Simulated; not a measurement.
# Fe2O2Cl2, PBEsol: a self-consistent calculation at fixed positions

Program: an electronic-structure code (development build), plane waves with its own PAW datasets. The cell matches entry 9009191 of the Crystallography Open Database, at 0.965 times its volume per atom.

## Input

Lengths are in Å, energies in eV and positions fractional. Keys for the starting density, mixing and convergence are left out.

```yaml
crystal:
  lattice:
    - [3.7061677, 0.0, 0.0]
    - [0.0, 3.26142757, 0.0]
    - [0.0, 0.0, 7.5605821]
  atoms:
    - { symbol: Fe, position: [0.0, 0.5, 0.097], spin: 4, spin_axis: [-0.57477, 0.36534, -0.73223] }
    - { symbol: Fe, position: [0.5, 0.0, 0.903], spin: 4, spin_axis: [0.89001, 0.10786, -0.443] }
    - { symbol: O, position: [0.0, 0.0, 0.917] }
    - { symbol: O, position: [0.5, 0.5, 0.083] }
    - { symbol: Cl, position: [0.0, 0.0, 0.305] }
    - { symbol: Cl, position: [0.5, 0.5, 0.695] }
kpoints:
  mp_grid: { grid: [5, 6, 3], shift: [0.5, 0.0, 0.0] }
magnetization:
  noncollinear: true
  spin_orbit: false
scf:
  occupations: { method: fermi_dirac }
hamiltonian:
  pseudopotentials: { kind: paw }
  xc: pbesol
basis:
  ecutwfc: 420
```

## Result

- Free energy: -12141.3894 eV per cell, -2023.5649 eV per atom (its zero depends on the PAW datasets)
- Energy extrapolated to zero smearing: -12141.3104 eV per cell
- Valence electrons: 58
- k-points at the start of the run: 24
- Spin: spinor wavefunctions
- Total spin moment of the cell: about (0.0, 0.0, 0.0) μB

Electrons near each atom are the smooth valence density's integral over a sphere (radii in Å: Fe 1.40, O 0.95, Cl 1.28). The spheres may overlap, only waves up to 11 Å⁻¹ are summed, and the values aren't ionic charges. The spin moments are the program's own, under a smooth weight round each atom that overlaps its neighbours', so an atom can show some of a neighbour's spin and they needn't add up to the total.

| Atom | Electrons | Spin moment (x, y, z), μB |
|---|---|---|
| Fe 1 | 16.35 | -2.72, 0.48, -0.54 |
| Fe 2 | 16.35 | 2.72, -0.48, 0.54 |
| O 3 | 5.70 | 0.28, -0.05, 0.06 |
| O 4 | 5.70 | -0.28, 0.05, -0.06 |
| Cl 5 | 6.26 | -0.21, 0.04, -0.04 |
| Cl 6 | 6.26 | 0.21, -0.04, 0.04 |

Long-wave Fourier components of the smooth valence density, as its integral over the cell times exp(-iG·r), in electrons:

| h k l | d, Å | Re | Im |
|---|---|---|---|
| 0 0 1 | 7.561 | 30.1 | 0.00 |
| 0 0 2 | 3.780 | 6.57 | 0.00 |
| 1 0 1 | 3.328 | 0.00 | -16.3 |
| 1 0 -1 | 3.328 | 0.00 | 16.3 |
| 0 1 1 | 2.995 | 0.00 | 10.7 |
| 0 1 -1 | 2.995 | 0.00 | -10.7 |
| 1 0 2 | 2.647 | 0.00 | -9.21 |
| 1 0 -2 | 2.647 | 0.00 | 9.21 |
| 0 0 3 | 2.520 | -0.76 | 0.00 |
| 0 1 2 | 2.469 | 0.00 | 28.4 |
| 0 1 -2 | 2.469 | 0.00 | -28.4 |
| 1 1 0 | 2.448 | -7.43 | 0.00 |
| 1 -1 0 | 2.448 | -7.43 | 0.00 |
| 1 1 1 | 2.329 | -10.9 | 0.00 |

This state isn't known to be the ground state.
